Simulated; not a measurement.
# Ba2Ti2O6, r2SCAN +U: a self-consistent calculation at fixed positions

Program: an electronic-structure code (development build), plane waves with its own PAW datasets. The cell matches entry 9014179 of the Crystallography Open Database, at 1.018 times its volume per atom.

## Input

Lengths are in Å, energies in eV and positions fractional. Keys for the starting density, mixing and convergence are left out.

```yaml
crystal:
  lattice:
    - [4.04071351, 4.02986845, 0.0]
    - [0.02167002, 4.04067327, 4.02984833]
    - [4.04071351, 0.01080483, 4.02984833]
  atoms:
    - { symbol: Ba, position: [0.0, 0.0, 0.0] }
    - { symbol: Ba, position: [0.5, 0.5, 0.5] }
    - { symbol: Ti, position: [0.2432, 0.2432, 0.2432] }
    - { symbol: Ti, position: [0.7432, 0.7432, 0.7432] }
    - { symbol: O, position: [0.00025, 0.50905, 0.50905] }
    - { symbol: O, position: [0.50025, 0.00905, 0.00905] }
    - { symbol: O, position: [0.00905, 0.50025, 0.00905] }
    - { symbol: O, position: [0.50905, 0.00025, 0.50905] }
    - { symbol: O, position: [0.00905, 0.00905, 0.50025] }
    - { symbol: O, position: [0.50905, 0.50905, 0.00025] }
kpoints:
  mp_grid: { grid: [4, 4, 4], shift: [0.0, 0.0, 0.0] }
magnetization:
  spin_polarized: false
scf:
  occupations: { method: fermi_dirac }
hamiltonian:
  pseudopotentials: { kind: paw }
  xc: r2scan
  hubbard: { projectors: atomic, sites: [{ species: Ti, l: d, u_eff: 5.34 }] }
basis:
  ecutwfc: 500
```

## Result

- Free energy: -20355.7359 eV per cell, -2035.5736 eV per atom (its zero depends on the PAW datasets)
- Energy extrapolated to zero smearing: -20355.7359 eV per cell
- Valence electrons: 80
- k-points at the start of the run: 13
- Spin: not polarised

Electrons near each atom are the smooth valence density's integral over a sphere (radii in Å: Ba 1.40, Ti 1.40, O 0.95). The spheres may overlap, only waves up to 11 Å⁻¹ are summed, and the values aren't ionic charges.

| Atom | Electrons |
|---|---|
| Ba 1 | 7.43 |
| Ba 2 | 7.43 |
| Ti 3 | 11.68 |
| Ti 4 | 11.68 |
| O 5 | 5.76 |
| O 6 | 5.76 |
| O 7 | 5.76 |
| O 8 | 5.76 |
| O 9 | 5.76 |
| O 10 | 5.76 |

Eigenvalues of the Hubbard occupation matrices (for one spin):

- Ti 3 3d: 0.26 0.27 0.27 0.48 0.48
- Ti 4 3d: 0.26 0.27 0.27 0.48 0.48

Long-wave Fourier components of the smooth valence density, as its integral over the cell times exp(-iG·r), in electrons:

| h k l | d, Å | Re | Im |
|---|---|---|---|
| 0 1 1 | 4.030 | -16.9 | -1.47 |
| 1 0 1 | 4.030 | -16.9 | -1.47 |
| 1 1 0 | 4.030 | -16.9 | -1.47 |
| 1 1 2 | 2.853 | 11.0 | 4.41 |
| 2 1 1 | 2.853 | 11.0 | 4.41 |
| 1 2 1 | 2.853 | 11.0 | 4.41 |
| 0 1 -1 | 2.846 | 10.9 | 0.00 |
| 1 0 -1 | 2.846 | 10.9 | 0.00 |
| 1 -1 0 | 2.846 | 10.9 | 0.00 |
| 2 2 2 | 2.333 | 14.3 | -8.09 |
| 0 0 2 | 2.325 | 14.4 | -2.70 |
| 2 0 0 | 2.325 | 14.4 | -2.70 |
| 0 2 0 | 2.325 | 14.4 | -2.70 |
| 0 2 2 | 2.015 | 29.7 | -1.26 |

This state isn't known to be the ground state.
